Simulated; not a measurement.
# Rb3F6Tl, PBE: a self-consistent calculation at fixed positions

Program: an electronic-structure code (development build), plane waves with its own PAW datasets. The cell is disordered. It was generated, and needn't be a real material.

## Input

Lengths are in Å, energies in eV and positions fractional. Keys for the starting density, mixing and convergence are left out.

```yaml
crystal:
  lattice:
    - [5.813589, 0.070892, 0.672625]
    - [1.987873, 6.936405, 0.47931]
    - [-0.506635, 1.355256, 5.682384]
  atoms:
    - { symbol: Rb, position: [0.624381, 0.346673, 0.733111] }
    - { symbol: F, position: [0.433954, 0.466427, 0.185005] }
    - { symbol: F, position: [0.438401, 0.7421, 0.093024] }
    - { symbol: Rb, position: [0.344247, 0.023252, 0.367797] }
    - { symbol: Rb, position: [0.934939, 0.651468, 0.200793] }
    - { symbol: F, position: [0.8068, 0.186276, 0.283682] }
    - { symbol: F, position: [0.310075, 0.678147, 0.864572] }
    - { symbol: F, position: [0.143628, 0.582085, 0.652678] }
    - { symbol: F, position: [0.110621, 0.238891, 0.926301] }
    - { symbol: Tl, position: [0.880938, 0.897442, 0.629501] }
kpoints:
  mp_grid: { grid: [3, 3, 3], shift: [0.5, 0.5, 0.5] }
magnetization:
  spin_polarized: false
scf:
  occupations: { method: fermi_dirac }
  lower_state_search: "off"
hamiltonian:
  pseudopotentials: { kind: paw }
  xc: pbe
basis:
  ecutwfc: 420
```

## Result

- Free energy: -26094.1498 eV per cell, -2609.4150 eV per atom (its zero depends on the PAW datasets)
- Energy extrapolated to zero smearing: -26094.0000 eV per cell
- Valence electrons: 82
- k-points at the start of the run: 14
- Spin: not polarised

Electrons near each atom are the smooth valence density's integral over a sphere (radii in Å: Rb 1.40, F 0.96, Tl 1.40). The spheres may overlap, only waves up to 11 Å⁻¹ are summed, and the values aren't ionic charges.

| Atom | Electrons |
|---|---|
| Rb 1 | 7.45 |
| F 2 | 6.55 |
| F 3 | 6.54 |
| Rb 4 | 7.45 |
| Rb 5 | 7.45 |
| F 6 | 6.61 |
| F 7 | 6.52 |
| F 8 | 6.60 |
| F 9 | 6.59 |
| Tl 10 | 11.22 |

Long-wave Fourier components of the smooth valence density, as its integral over the cell times exp(-iG·r), in electrons:

| h k l | d, Å | Re | Im |
|---|---|---|---|
| 0 1 0 | 6.667 | -5.06 | 6.88 |
| 0 0 1 | 5.651 | 2.94 | -0.05 |
| 1 0 0 | 5.590 | 2.27 | -5.60 |
| 1 1 0 | 5.086 | 14.5 | 9.43 |
| 0 1 1 | 5.018 | -14.4 | -1.17 |
| 1 1 1 | 4.111 | -6.84 | -9.60 |
| 1 0 -1 | 4.082 | -9.62 | -17.5 |
| 1 0 1 | 3.874 | -4.27 | -1.39 |
| 0 1 -1 | 3.837 | -7.40 | 2.63 |
| 1 -1 0 | 3.770 | -1.85 | 7.97 |
| 1 1 -1 | 3.519 | 12.6 | -15.8 |
| 1 -1 -1 | 3.445 | 4.26 | 9.08 |
| 0 2 0 | 3.334 | -7.37 | -6.54 |
| 1 2 0 | 3.328 | -14.9 | -9.70 |

This state isn't known to be the ground state.
